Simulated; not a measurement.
# Rh3Cr3As3, r2SCAN: a self-consistent calculation at fixed positions

Program: an electronic-structure code (development build), plane waves with its own PAW datasets. The cell matches entry 1008980 of the Crystallography Open Database, at 1.047 times its volume per atom.

## Input

Lengths are in Å, energies in eV and positions fractional. Keys for the starting density, mixing and convergence are left out.

```yaml
crystal:
  lattice:
    - [6.483237, 0.0, 0.0]
    - [-3.241619, 5.614652, 0.0]
    - [0.0, 0.0, 3.775795]
  atoms:
    - { symbol: Rh, position: [0.261, 0.0, 0.0] }
    - { symbol: Rh, position: [0.739, 0.739, 0.0] }
    - { symbol: Rh, position: [0.0, 0.261, 0.0] }
    - { symbol: Cr, position: [0.588, 0.0, 0.5] }
    - { symbol: Cr, position: [0.412, 0.412, 0.5] }
    - { symbol: Cr, position: [0.0, 0.588, 0.5] }
    - { symbol: As, position: [0.0, 0.0, 0.5] }
    - { symbol: As, position: [0.3333, 0.6667, 0.0] }
    - { symbol: As, position: [0.6667, 0.3333, 0.0] }
kpoints:
  mp_grid: { grid: [3, 3, 5], shift: [0.0, 0.0, 0.0] }
magnetization:
  spin_polarized: false
scf:
  occupations: { method: fermi_dirac }
  lower_state_search: "off"
hamiltonian:
  pseudopotentials: { kind: paw }
  xc: r2scan
basis:
  ecutwfc: 500
```

## Result

- Free energy: -43986.6957 eV per cell, -4887.4106 eV per atom (its zero depends on the PAW datasets)
- Energy extrapolated to zero smearing: -43986.4896 eV per cell
- Valence electrons: 138
- k-points at the start of the run: 12
- Spin: not polarised

Electrons near each atom are the smooth valence density's integral over a sphere (radii in Å: Rh 1.40, Cr 1.40, As 1.40). The spheres may overlap, only waves up to 11 Å⁻¹ are summed, and the values aren't ionic charges.

| Atom | Electrons |
|---|---|
| Rh 1 | 16.48 |
| Rh 2 | 16.48 |
| Rh 3 | 16.48 |
| Cr 4 | 13.10 |
| Cr 5 | 13.10 |
| Cr 6 | 13.10 |
| As 7 | 14.49 |
| As 8 | 14.49 |
| As 9 | 14.49 |

Long-wave Fourier components of the smooth valence density, as its integral over the cell times exp(-iG·r), in electrons:

| h k l | d, Å | Re | Im |
|---|---|---|---|
| 0 1 0 | 5.615 | 4.11 | 0.00 |
| 1 0 0 | 5.615 | 4.11 | 0.00 |
| 1 -1 0 | 5.615 | 4.09 | 0.00 |
| 0 0 1 | 3.776 | 17.2 | 0.00 |
| 1 1 0 | 3.242 | 6.30 | -5.29 |
| 1 -2 0 | 3.242 | 6.30 | -5.29 |
| 2 -1 0 | 3.242 | 6.30 | 5.29 |
| 0 1 1 | 3.133 | -4.35 | 0.00 |
| 0 1 -1 | 3.133 | -4.35 | 0.00 |
| 1 0 1 | 3.133 | -4.35 | 0.00 |
| 1 0 -1 | 3.133 | -4.35 | 0.00 |
| 1 -1 1 | 3.133 | -4.37 | 0.00 |
| 1 -1 -1 | 3.133 | -4.37 | 0.00 |
| 0 2 0 | 2.807 | 6.93 | 0.00 |

This state isn't known to be the ground state.
